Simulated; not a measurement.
# OsO2K2Cl4, revPBE: a self-consistent calculation at fixed positions

Program: an electronic-structure code (development build), plane waves with its own PAW datasets. The cell matches entry 1010629 of the Crystallography Open Database, at 0.991 times its volume per atom.

## Input

Lengths are in Å, energies in eV and positions fractional. Keys for the starting density, mixing and convergence are left out.

```yaml
crystal:
  lattice:
    - [-3.48477297, 3.48477297, 4.36219792]
    - [3.48477297, -3.48477297, 4.36219792]
    - [3.48477297, 3.48477297, -4.36219792]
  atoms:
    - { symbol: Os, position: [0.0, 0.0, 0.0] }
    - { symbol: O, position: [0.212, 0.212, 0.0] }
    - { symbol: O, position: [0.788, 0.788, 0.0] }
    - { symbol: K, position: [0.75, 0.25, 0.5] }
    - { symbol: K, position: [0.25, 0.75, 0.5] }
    - { symbol: Cl, position: [0.23, 0.23, 0.46] }
    - { symbol: Cl, position: [0.23, 0.77, 0.0] }
    - { symbol: Cl, position: [0.77, 0.77, 0.54] }
    - { symbol: Cl, position: [0.77, 0.23, 0.0] }
kpoints:
  mp_grid: { grid: [4, 4, 4], shift: [0.5, 0.5, 0.5] }
magnetization:
  spin_polarized: false
scf:
  occupations: { method: gaussian, width: 0.2475 }
  lower_state_search: "off"
hamiltonian:
  pseudopotentials: { kind: paw }
  xc: revpbe
basis:
  ecutwfc: 420
```

## Result

- Free energy: -19947.7495 eV per cell, -2216.4166 eV per atom (its zero depends on the PAW datasets)
- Energy extrapolated to zero smearing: -19947.7478 eV per cell
- Valence electrons: 74
- k-points at the start of the run: 11
- Spin: not polarised

Electrons near each atom are the smooth valence density's integral over a sphere (radii in Å: Os 1.40, O 0.95, K 1.40, Cl 1.28). The spheres may overlap, only waves up to 11 Å⁻¹ are summed, and the values aren't ionic charges.

| Atom | Electrons |
|---|---|
| Os 1 | 15.63 |
| O 2 | 5.55 |
| O 3 | 5.55 |
| K 4 | 7.81 |
| K 5 | 7.81 |
| Cl 6 | 6.36 |
| Cl 7 | 6.36 |
| Cl 8 | 6.36 |
| Cl 9 | 6.36 |

Long-wave Fourier components of the smooth valence density, as its integral over the cell times exp(-iG·r), in electrons:

| h k l | d, Å | Re | Im |
|---|---|---|---|
| 0 1 0 | 5.445 | 18.4 | 0.00 |
| 0 1 -1 | 5.445 | 18.4 | 0.00 |
| 1 0 0 | 5.445 | 18.4 | 0.00 |
| 1 0 -1 | 5.445 | 18.4 | 0.00 |
| 0 0 1 | 4.928 | 9.83 | 0.00 |
| 1 -1 0 | 4.928 | 9.83 | 0.00 |
| 1 1 -1 | 4.362 | 9.85 | 0.00 |
| 1 -1 1 | 3.485 | 14.7 | 0.00 |
| 1 -1 -1 | 3.485 | 14.7 | 0.00 |
| 0 2 -1 | 3.266 | 12.4 | 0.00 |
| 1 1 0 | 3.266 | 12.4 | 0.00 |
| 1 1 -2 | 3.266 | 12.4 | 0.00 |
| 2 0 -1 | 3.266 | 12.4 | 0.00 |
| 2 -1 -1 | 2.935 | 8.98 | 0.00 |

This state isn't known to be the ground state.
